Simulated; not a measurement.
# Mg2Mo2N4, RPBE: a self-consistent calculation at fixed positions

Program: an electronic-structure code (development build), plane waves with its own PAW datasets. The cell is strained, with displaced atoms. It was generated, and needn't be a real material.

## Input

Lengths are in Å, energies in eV and positions fractional. Keys for the starting density, mixing and convergence are left out.

```yaml
crystal:
  lattice:
    - [2.915216, 0.014985, 0.014118]
    - [-1.444625, 2.438568, 0.016094]
    - [0.05117, 0.096899, 10.225825]
  atoms:
    - { symbol: Mg, position: [0.990452, 0.985644, 0.994861] }
    - { symbol: Mg, position: [0.993, 0.009177, 0.496491] }
    - { symbol: Mo, position: [0.316572, 0.70568, 0.747932], spin: 2, spin_axis: [0.48991, 0.31833, 0.81158] }
    - { symbol: Mo, position: [0.637372, 0.309311, 0.255488], spin: 2, spin_axis: [0.39754, 0.91676, 0.03884] }
    - { symbol: "N", position: [0.332599, 0.671479, 0.130176] }
    - { symbol: "N", position: [0.670356, 0.349053, 0.635108] }
    - { symbol: "N", position: [0.305546, 0.646233, 0.358825] }
    - { symbol: "N", position: [0.687362, 0.328357, 0.859209] }
kpoints:
  mp_grid: { grid: [7, 7, 2], shift: [0.5, 0.0, 0.0] }
magnetization:
  noncollinear: true
  spin_orbit: false
scf:
  occupations: { method: fermi_dirac }
hamiltonian:
  pseudopotentials: { kind: paw }
  xc: rpbe
basis:
  ecutwfc: 420
```

## Result

- Free energy: -15325.5116 eV per cell, -1915.6890 eV per atom (its zero depends on the PAW datasets)
- Energy extrapolated to zero smearing: -15325.5049 eV per cell
- Valence electrons: 68
- k-points at the start of the run: 50
- Spin: spinor wavefunctions, with every site's spin moment under 0.01 μB

Electrons near each atom are the smooth valence density's integral over a sphere (radii in Å: Mg 1.40, Mo 1.40, N 1.02). The spheres may overlap, only waves up to 11 Å⁻¹ are summed, and the values aren't ionic charges.

| Atom | Electrons |
|---|---|
| Mg 1 | 9.75 |
| Mg 2 | 9.74 |
| Mo 3 | 13.94 |
| Mo 4 | 13.82 |
| N 5 | 5.10 |
| N 6 | 5.22 |
| N 7 | 5.33 |
| N 8 | 5.26 |

Long-wave Fourier components of the smooth valence density, as the integral over the cell of the density times exp(-iG·r), in electrons:

| h k l | d, Å | Re | Im |
|---|---|---|---|
| 0 0 1 | 10.224 | -0.50 | 0.20 |
| 0 0 2 | 5.112 | -7.62 | 1.26 |
| 0 0 3 | 3.408 | 1.43 | -0.06 |
| 0 0 4 | 2.556 | 14.5 | -0.32 |
| 1 0 0 | 2.515 | 1.45 | -0.28 |
| 1 -1 0 | 2.493 | -0.89 | -0.97 |
| 1 0 1 | 2.453 | 2.35 | 1.51 |
| 0 1 0 | 2.446 | 2.94 | 0.33 |
| 1 0 -1 | 2.432 | -2.27 | -1.38 |
| 1 -1 -1 | 2.423 | 1.72 | 1.44 |
| 1 -1 1 | 2.421 | -2.11 | -2.03 |
| 0 1 1 | 2.389 | -3.52 | 1.88 |
| 0 1 -1 | 2.368 | 4.48 | 0.65 |
| 1 0 2 | 2.273 | 18.3 | 2.52 |

This state isn't known to be the ground state.
